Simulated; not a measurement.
# Pb2S2, r2SCAN: a self-consistent calculation at fixed positions

Program: an electronic-structure code (development build), plane waves with its own PAW datasets. The cell matches entry 2106944 of the Crystallography Open Database, at 1.036 times its volume per atom.

## Input

Lengths are in Å, energies in eV and positions fractional. Keys for the starting density, mixing and convergence are left out.

```yaml
crystal:
  lattice:
    - [2.975801, 2.934815, 0.0]
    - [2.975801, -2.934815, 0.0]
    - [1.093016, 0.0, -11.849862]
  atoms:
    - { symbol: Pb, position: [0.7756, 0.7756, 0.36362] }
    - { symbol: Pb, position: [0.2244, 0.2244, 0.63638] }
    - { symbol: S, position: [0.2684, 0.2684, 0.4014] }
    - { symbol: S, position: [0.7316, 0.7316, 0.5986] }
kpoints:
  mp_grid: { grid: [4, 4, 2], shift: [0.0, 0.0, 0.5] }
magnetization:
  spin_polarized: false
scf:
  occupations: { method: fermi_dirac, width: 0.0713 }
  lower_state_search: "off"
hamiltonian:
  pseudopotentials: { kind: paw }
  xc: r2scan
basis:
  ecutwfc: 500
```

## Result

- Free energy: -25655.5773 eV per cell, -6413.8943 eV per atom (its zero depends on the PAW datasets)
- Energy extrapolated to zero smearing: -25655.5773 eV per cell
- Valence electrons: 40
- k-points at the start of the run: 10
- Spin: not polarised

Electrons near each atom are the smooth valence density's integral over a sphere (radii in Å: Pb 1.40, S 1.32). The spheres may overlap, only waves up to 11 Å⁻¹ are summed, and the values aren't ionic charges.

| Atom | Electrons |
|---|---|
| Pb 1 | 11.83 |
| Pb 2 | 11.83 |
| S 3 | 5.25 |
| S 4 | 5.25 |

Long-wave Fourier components of the smooth valence density, as its integral over the cell times exp(-iG·r), in electrons:

| h k l | d, Å | Re | Im |
|---|---|---|---|
| 0 0 1 | 11.850 | -26.8 | 0.00 |
| 0 0 2 | 5.925 | -0.06 | 0.00 |
| 0 1 0 | 4.170 | 2.17 | 0.00 |
| 1 0 0 | 4.170 | 2.17 | 0.00 |
| 0 1 1 | 4.016 | 8.37 | 0.00 |
| 1 0 1 | 4.016 | 8.37 | 0.00 |
| 0 0 3 | 3.950 | 18.1 | 0.00 |
| 0 1 -1 | 3.857 | -10.7 | 0.00 |
| 1 0 -1 | 3.857 | -10.7 | 0.00 |
| 0 1 2 | 3.519 | -11.1 | 0.00 |
| 1 0 2 | 3.519 | -11.1 | 0.00 |
| 0 1 -2 | 3.311 | 9.52 | 0.00 |
| 1 0 -2 | 3.311 | 9.52 | 0.00 |
| 0 1 3 | 2.965 | 4.65 | 0.00 |

This state isn't known to be the ground state.
